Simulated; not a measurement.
# I6Rb2Ge2, r2SCAN: a self-consistent calculation at fixed positions

Program: an electronic-structure code (development build), plane waves with its own PAW datasets. The cell is a slab in vacuum. It was generated, and needn't be a real material.

## Input

Lengths are in Å, energies in eV and positions fractional. Keys for the starting density, mixing and convergence are left out.

```yaml
crystal:
  lattice:
    - [5.870045, 0.0, 0.0]
    - [0.10343, 5.820074, 0.0]
    - [0.0, 0.0, 25.69619232]
  atoms:
    - { symbol: I, position: [0.525532, 0.522442, 0.43798495] }
    - { symbol: I, position: [0.589833, 0.5696, 0.65777636] }
    - { symbol: I, position: [0.010662, 0.518484, 0.33771568] }
    - { symbol: I, position: [0.035575, 0.460759, 0.54432418] }
    - { symbol: I, position: [0.497999, 0.017003, 0.33078831] }
    - { symbol: I, position: [0.483945, 0.065969, 0.55088204] }
    - { symbol: Rb, position: [0.004761, 0.038519, 0.43315032] }
    - { symbol: Rb, position: [0.027205, 0.994082, 0.66921169] }
    - { symbol: Ge, position: [0.524784, 0.514757, 0.33824894] }
    - { symbol: Ge, position: [0.57247, 0.545709, 0.56217965] }
kpoints:
  mp_grid: { grid: [3, 3, 1], shift: [0.0, 0.5, 0.0] }
magnetization:
  spin_polarized: false
scf:
  occupations: { method: cold, width: 0.1583 }
  lower_state_search: "off"
hamiltonian:
  pseudopotentials: { kind: paw }
  xc: r2scan
efield:
  axis: 3
  dipole_correction: true
basis:
  ecutwfc: 500
```

## Result

- Free energy: -60336.6432 eV per cell, -6033.6643 eV per atom (its zero depends on the PAW datasets)
- Energy extrapolated to zero smearing: -60336.6446 eV per cell
- Valence electrons: 148
- k-points at the start of the run: 5
- Spin: not polarised

Electrons near each atom are the smooth valence density's integral over a sphere (radii in Å: I 1.40, Rb 1.40, Ge 1.40). The spheres may overlap, only waves up to 11 Å⁻¹ are summed, and the values aren't ionic charges.

| Atom | Electrons |
|---|---|
| I 1 | 15.19 |
| I 2 | 15.20 |
| I 3 | 15.10 |
| I 4 | 15.10 |
| I 5 | 15.11 |
| I 6 | 15.12 |
| Rb 7 | 7.44 |
| Rb 8 | 7.43 |
| Ge 9 | 12.60 |
| Ge 10 | 12.71 |

Long-wave Fourier components of the smooth valence density, as the integral over the cell of the density times exp(-iG·r), in electrons:

| h k l | d, Å | Re | Im |
|---|---|---|---|
| 0 0 1 | 25.696 | -107 | -14.0 |
| 0 0 2 | 12.848 | 21.1 | 8.30 |
| 0 0 3 | 8.565 | 34.8 | 15.4 |
| 0 0 4 | 6.424 | -26.2 | -36.2 |
| 1 0 0 | 5.869 | -36.5 | 10.3 |
| 0 1 0 | 5.820 | -38.8 | 2.17 |
| 1 0 1 | 5.722 | 21.6 | -2.67 |
| 1 0 -1 | 5.722 | 31.3 | -10.4 |
| 0 1 1 | 5.676 | 26.9 | 4.50 |
| 0 1 -1 | 5.676 | 32.4 | -2.22 |
| 1 0 2 | 5.338 | 0.11 | -2.09 |
| 1 0 -2 | 5.338 | -10.1 | -0.66 |
| 0 1 2 | 5.301 | -7.66 | -10.2 |
| 0 1 -2 | 5.301 | -10.6 | -5.21 |

This state isn't known to be the ground state.
